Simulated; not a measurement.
# PdLi2O2C, PBE with spin-orbit coupling: a self-consistent calculation at fixed positions

Program: an electronic-structure code (development build), plane waves with its own PAW datasets. The cell is a crystal's, with a point defect. It was generated, and needn't be a real material.

## Input

Lengths are in Å, energies in eV and positions fractional. Keys for the starting density, mixing and convergence are left out.

```yaml
crystal:
  lattice:
    - [-0.025948, 3.052171, 0.003326]
    - [3.749272, -0.03262, -0.012148]
    - [1.876854, 1.504546, -4.717308]
  atoms:
    - { symbol: Pd, position: [0.032975, 0.998251, 0.009393], spin: 1, spin_axis: [0.35444, 0.28413, -0.89086] }
    - { symbol: Li, position: [0.251419, 0.20657, 0.518271] }
    - { symbol: Li, position: [0.740056, 0.719439, 0.494557] }
    - { symbol: O, position: [0.636433, 0.204576, 0.698379] }
    - { symbol: O, position: [0.391609, 0.911973, 0.247261] }
    - { symbol: C, position: [0.689593, 0.571819, 0.953988] }
kpoints:
  mp_grid: { grid: [6, 5, 4], shift: [0.5, 0.5, 0.5] }
magnetization:
  noncollinear: true
  spin_orbit: true
scf:
  occupations: { method: fermi_dirac }
hamiltonian:
  pseudopotentials: { kind: paw_fr }
  xc: pbe
total_charge: -2
basis:
  ecutwfc: 420
```

## Result

- Free energy: -8740.5609 eV per cell, -1456.7602 eV per atom (its zero depends on the PAW datasets)
- Energy extrapolated to zero smearing: -8740.5072 eV per cell
- Valence electrons: 42
- k-points at the start of the run: 120
- Spin: spinor wavefunctions, with every site's spin moment under 0.01 μB

Electrons near each atom are the smooth valence density's integral over a sphere (radii in Å: Pd 1.40, Li 1.40, O 0.95, C 1.06). The spheres may overlap, only waves up to 11 Å⁻¹ are summed, and the values aren't ionic charges.

| Atom | Electrons |
|---|---|
| Pd 1 | 18.58 |
| Li 2 | 4.72 |
| Li 3 | 4.55 |
| O 4 | 5.89 |
| O 5 | 5.96 |
| C 6 | 3.66 |

Long-wave Fourier components of the smooth valence density, as its integral over the cell times exp(-iG·r), in electrons:

| h k l | d, Å | Re | Im |
|---|---|---|---|
| 0 0 1 | 4.713 | 11.7 | 0.01 |
| 0 1 1 | 3.491 | 16.9 | -1.42 |
| 0 1 0 | 3.476 | 16.0 | -0.72 |
| 1 0 0 | 2.905 | 3.88 | 0.38 |
| 1 0 1 | 2.902 | 4.95 | -1.63 |
| 0 1 2 | 2.416 | 1.03 | -1.11 |
| 0 1 -1 | 2.400 | 1.98 | 5.16 |
| 1 -1 0 | 2.387 | 6.57 | -5.96 |
| 0 0 2 | 2.356 | 7.00 | -2.92 |
| 1 1 1 | 2.347 | 5.44 | -1.16 |
| 1 0 -1 | 2.191 | 13.6 | -1.38 |
| 1 0 2 | 2.187 | 12.3 | -0.36 |
| 1 -1 -1 | 2.134 | 5.85 | -1.90 |
| 1 -1 1 | 2.124 | 7.95 | -1.13 |

This state isn't known to be the ground state.
